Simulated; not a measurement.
# Cl2Au2Sb2, r2SCAN: a self-consistent calculation at fixed positions

Program: an electronic-structure code (development build), plane waves with its own PAW datasets. The cell is a known structure type with other elements put in, then strained and with its atoms displaced. It was generated, and needn't be a real material.

## Input

Lengths are in Å, energies in eV and positions fractional. Keys for the starting density, mixing and convergence are left out.

```yaml
crystal:
  lattice:
    - [4.421869, -0.0058, -0.03246]
    - [-2.215958, 3.775247, 0.036168]
    - [-0.058293, 0.041344, 7.962611]
  atoms:
    - { symbol: Cl, position: [0.03196, 0.039012, 0.273425] }
    - { symbol: Cl, position: [0.999702, 0.97802, 0.7631] }
    - { symbol: Au, position: [0.32496, 0.63814, 0.069084] }
    - { symbol: Au, position: [0.654447, 0.342091, 0.544293] }
    - { symbol: Sb, position: [0.342808, 0.656988, 0.475139] }
    - { symbol: Sb, position: [0.662974, 0.326441, 0.989633] }
kpoints:
  mp_grid: { grid: [5, 5, 3], shift: [0.0, 0.5, 0.0] }
magnetization:
  spin_polarized: false
scf:
  occupations: { method: gaussian, width: 0.1759 }
  lower_state_search: "off"
hamiltonian:
  pseudopotentials: { kind: paw }
  xc: r2scan
basis:
  ecutwfc: 500
```

## Result

- Free energy: -41491.3244 eV per cell, -6915.2207 eV per atom (its zero depends on the PAW datasets)
- Energy extrapolated to zero smearing: -41491.2965 eV per cell
- Valence electrons: 82
- k-points at the start of the run: 38
- Spin: not polarised

Electrons near each atom are the smooth valence density's integral over a sphere (radii in Å: Cl 1.28, Au 1.40, Sb 1.40). The spheres may overlap, only waves up to 11 Å⁻¹ are summed, and the values aren't ionic charges.

| Atom | Electrons |
|---|---|
| Cl 1 | 6.20 |
| Cl 2 | 6.16 |
| Au 3 | 18.00 |
| Au 4 | 18.03 |
| Sb 5 | 13.12 |
| Sb 6 | 13.06 |

Long-wave Fourier components of the smooth valence density, as its integral over the cell times exp(-iG·r), in electrons:

| h k l | d, Å | Re | Im |
|---|---|---|---|
| 0 0 1 | 7.962 | -1.22 | -3.72 |
| 0 0 2 | 3.981 | 33.0 | -11.5 |
| 1 -1 0 | 3.819 | -11.1 | 0.20 |
| 1 0 0 | 3.811 | -16.3 | -1.61 |
| 0 1 0 | 3.772 | -18.1 | -2.02 |
| 1 -1 -1 | 3.468 | -12.4 | 4.30 |
| 1 0 -1 | 3.447 | 12.1 | -5.58 |
| 1 0 1 | 3.427 | -8.68 | -3.34 |
| 0 1 1 | 3.423 | 7.20 | 5.36 |
| 1 -1 1 | 3.419 | 9.64 | 6.34 |
| 0 1 -1 | 3.395 | -7.58 | 0.88 |
| 1 -1 -2 | 2.781 | -20.6 | -6.78 |
| 1 0 -2 | 2.763 | -21.7 | -4.02 |
| 0 1 2 | 2.752 | -23.0 | 5.17 |

This state isn't known to be the ground state.
